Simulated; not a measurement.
# Tb2Re2O8, a composed functional: a self-consistent calculation at fixed positions

Program: an electronic-structure code (development build), plane waves with its own PAW datasets. The cell is a known structure type with other elements put in, at an estimated volume. It was generated, and needn't be a real material.

## Input

Lengths are in Å, energies in eV and positions fractional. Keys for the starting density, mixing and convergence are left out.

```yaml
crystal:
  lattice:
    - [5.07701177, 0.0, 0.0]
    - [0.0, 6.10993216, 0.0]
    - [-0.0074135, 0.0, 5.30666855]
  atoms:
    - { symbol: Tb, position: [0.0, 0.1808, 0.25] }
    - { symbol: Tb, position: [0.0, 0.8192, 0.75] }
    - { symbol: Re, position: [0.5, 0.3215, 0.75] }
    - { symbol: Re, position: [0.5, 0.6785, 0.25] }
    - { symbol: O, position: [0.2167, 0.1017, 0.5833] }
    - { symbol: O, position: [0.7833, 0.1017, 0.9167] }
    - { symbol: O, position: [0.7833, 0.8983, 0.4167] }
    - { symbol: O, position: [0.2167, 0.8983, 0.0833] }
    - { symbol: O, position: [0.2583, 0.39, 0.09] }
    - { symbol: O, position: [0.7417, 0.39, 0.41] }
    - { symbol: O, position: [0.7417, 0.61, 0.91] }
    - { symbol: O, position: [0.2583, 0.61, 0.59] }
kpoints:
  mp_grid: { grid: [4, 3, 4], shift: [0.5, 0.0, 0.5] }
magnetization:
  spin_polarized: false
scf:
  occupations: { method: fermi_dirac }
  lower_state_search: "off"
hamiltonian:
  pseudopotentials: { kind: paw }
  xc: { exchange: { b88: 0.13, pbe: 0.87 }, correlation: pbe }
basis:
  ecutwfc: 420
```

## Result

- Free energy: -46171.0688 eV per cell, -3847.5891 eV per atom (its zero depends on the PAW datasets)
- Energy extrapolated to zero smearing: -46170.3619 eV per cell
- Valence electrons: 116
- k-points at the start of the run: 16
- Spin: not polarised

Electrons near each atom are the smooth valence density's integral over a sphere (radii in Å: Tb 1.40, Re 1.40, O 0.95). The spheres may overlap, only waves up to 11 Å⁻¹ are summed, and the values aren't ionic charges.

| Atom | Electrons |
|---|---|
| Tb 1 | 17.47 |
| Tb 2 | 17.47 |
| Re 3 | 13.07 |
| Re 4 | 13.07 |
| O 5 | 5.62 |
| O 6 | 5.62 |
| O 7 | 5.62 |
| O 8 | 5.62 |
| O 9 | 5.62 |
| O 10 | 5.62 |
| O 11 | 5.62 |
| O 12 | 5.62 |

Long-wave Fourier components of the smooth valence density, as its integral over the cell times exp(-iG·r), in electrons:

| h k l | d, Å | Re | Im |
|---|---|---|---|
| 0 1 0 | 6.110 | 3.70 | 0.00 |
| 1 0 0 | 5.077 | 11.0 | 0.00 |
| 0 1 1 | 4.006 | -7.77 | 0.00 |
| 0 1 -1 | 4.006 | 7.77 | 0.00 |
| 1 1 0 | 3.905 | 24.4 | 0.00 |
| 1 -1 0 | 3.905 | 24.4 | 0.00 |
| 1 1 -1 | 3.147 | 34.9 | 0.00 |
| 1 -1 -1 | 3.147 | -34.9 | 0.00 |
| 1 1 1 | 3.143 | -35.9 | 0.00 |
| 1 -1 1 | 3.143 | 35.9 | 0.00 |
| 0 2 0 | 3.055 | -16.8 | 0.00 |
| 0 0 2 | 2.653 | -19.9 | 0.00 |
| 0 2 1 | 2.648 | -10.6 | 0.00 |
| 0 2 -1 | 2.648 | 10.6 | 0.00 |

This state isn't known to be the ground state.
